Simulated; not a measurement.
# CeTl, a composed functional: a self-consistent calculation at fixed positions

Program: an electronic-structure code (development build), plane waves with its own PAW datasets. The cell is a known structure type with other elements put in, then strained and with its atoms displaced. It was generated, and needn't be a real material.

## Input

Lengths are in Å, energies in eV and positions fractional. Keys for the starting density, mixing and convergence are left out.

```yaml
crystal:
  lattice:
    - [-0.013604, 3.245497, 3.178292]
    - [3.25831, -0.018527, 3.183215]
    - [3.248853, 3.240963, -0.00907]
  atoms:
    - { symbol: Ce, position: [0.005284, 0.999768, 0.999356] }
    - { symbol: Tl, position: [0.488179, 0.477203, 0.565265] }
kpoints:
  mp_grid: { grid: [5, 5, 5], shift: [0.5, 0.0, 0.0] }
magnetization:
  spin_polarized: false
scf:
  occupations: { method: cold, width: 0.0157 }
  lower_state_search: standard
hamiltonian:
  pseudopotentials: { kind: paw }
  xc: { exchange: r2scan, correlation: pbesol }
basis:
  ecutwfc: 500
```

## Result

- Free energy: -18072.6871 eV per cell, -9036.3436 eV per atom (its zero depends on the PAW datasets)
- Energy extrapolated to zero smearing: -18072.6870 eV per cell
- Valence electrons: 25
- k-points at the start of the run: 63
- Spin: not polarised

Electrons near each atom are the smooth valence density's integral over a sphere (radii in Å: Ce 1.40, Tl 1.40). The spheres may overlap, only waves up to 11 Å⁻¹ are summed, and the values aren't ionic charges.

| Atom | Electrons |
|---|---|
| Ce 1 | 9.23 |
| Tl 2 | 11.47 |

Long-wave Fourier components of the smooth valence density, as the integral over the cell of the density times exp(-iG·r), in electrons:

| h k l | d, Å | Re | Im |
|---|---|---|---|
| 0 1 0 | 3.745 | -2.29 | -1.23 |
| 1 0 0 | 3.737 | -2.39 | -0.85 |
| 0 0 1 | 3.731 | -1.68 | 3.45 |
| 1 1 1 | 3.716 | -2.25 | 1.46 |
| 0 1 1 | 3.260 | 12.3 | -1.98 |
| 1 0 1 | 3.252 | 12.1 | -2.65 |
| 1 1 0 | 3.185 | 12.1 | 1.46 |
| 1 -1 0 | 2.311 | 7.39 | -0.42 |
| 1 1 2 | 2.295 | 6.48 | -2.75 |
| 0 1 -1 | 2.281 | 6.49 | 2.44 |
| 1 0 -1 | 2.280 | 6.67 | 2.10 |
| 1 2 1 | 2.277 | 7.17 | -0.30 |
| 2 1 1 | 2.271 | 7.14 | -0.71 |
| 0 2 1 | 1.965 | -2.16 | 0.43 |

This state isn't known to be the ground state. Spin polarisation was switched off, and a magnetic state may lie much lower.
